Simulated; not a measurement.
# Ir3Se2Pb2, PBE +U: a self-consistent calculation at fixed positions

Program: an electronic-structure code (development build), plane waves with its own PAW datasets. The cell is a known structure type with other elements put in, at an estimated volume. It was generated, and needn't be a real material.

## Input

Lengths are in Å, energies in eV and positions fractional. Keys for the starting density, mixing and convergence are left out.

```yaml
crystal:
  lattice:
    - [2.837501, 4.91469, 0.0]
    - [-2.837501, 4.91469, 0.0]
    - [0.0, -3.27646, 4.811429]
  atoms:
    - { symbol: Ir, position: [0.0, 0.0, 0.5] }
    - { symbol: Ir, position: [0.5, 0.0, 0.5] }
    - { symbol: Ir, position: [0.0, 0.5, 0.5] }
    - { symbol: Se, position: [0.2809, 0.2809, 0.8427] }
    - { symbol: Se, position: [0.7191, 0.7191, 0.1573] }
    - { symbol: Pb, position: [0.5, 0.5, 0.5] }
    - { symbol: Pb, position: [0.0, 0.0, 0.0] }
kpoints:
  mp_grid: { grid: [4, 4, 4], shift: [0.0, 0.0, 0.5] }
magnetization:
  spin_polarized: true
scf:
  occupations: { method: fermi_dirac }
hamiltonian:
  pseudopotentials: { kind: paw }
  xc: pbe
  hubbard:
    projectors: all-electron-ortho-atomic
    sites: [{ species: Ir, l: d, u_eff: 3.91 }]
    double_counting: amf
basis:
  ecutwfc: 420
```

## Result

- Free energy: -70556.6249 eV per cell, -10079.5178 eV per atom (its zero depends on the PAW datasets)
- Energy extrapolated to zero smearing: -70556.5853 eV per cell
- Valence electrons: 111
- k-points at the start of the run: 10
- Spin: collinear, with every site's spin moment under 0.01 μB

Electrons near each atom are the smooth valence density's integral over a sphere (radii in Å: Ir 1.40, Se 1.40, Pb 1.40). The spheres may overlap, only waves up to 11 Å⁻¹ are summed, and the values aren't ionic charges.

| Atom | Electrons |
|---|---|
| Ir 1 | 16.30 |
| Ir 2 | 16.30 |
| Ir 3 | 16.30 |
| Se 4 | 15.64 |
| Se 5 | 15.64 |
| Pb 6 | 12.13 |
| Pb 7 | 12.03 |

Long-wave Fourier components of the smooth valence density, as its integral over the cell times exp(-iG·r), in electrons:

| h k l | d, Å | Re | Im |
|---|---|---|---|
| 0 0 1 | 4.811 | -26.1 | 0.00 |
| 0 1 0 | 4.652 | 8.31 | 0.00 |
| 1 0 0 | 4.652 | 8.31 | 0.00 |
| 1 1 -1 | 4.652 | 8.31 | 0.00 |
| 0 1 -1 | 4.062 | -16.8 | 0.00 |
| 1 0 -1 | 4.062 | -16.8 | 0.00 |
| 1 1 0 | 4.062 | -16.8 | 0.00 |
| 0 1 1 | 2.909 | 19.9 | 0.00 |
| 1 0 1 | 2.909 | 19.9 | 0.00 |
| 1 1 -2 | 2.909 | 19.9 | 0.00 |
| 1 2 -1 | 2.837 | 25.5 | 0.00 |
| 1 -1 0 | 2.837 | 25.5 | 0.00 |
| 2 1 -1 | 2.837 | 25.5 | 0.00 |
| 0 1 -2 | 2.489 | -7.89 | 0.00 |

This state isn't known to be the ground state.
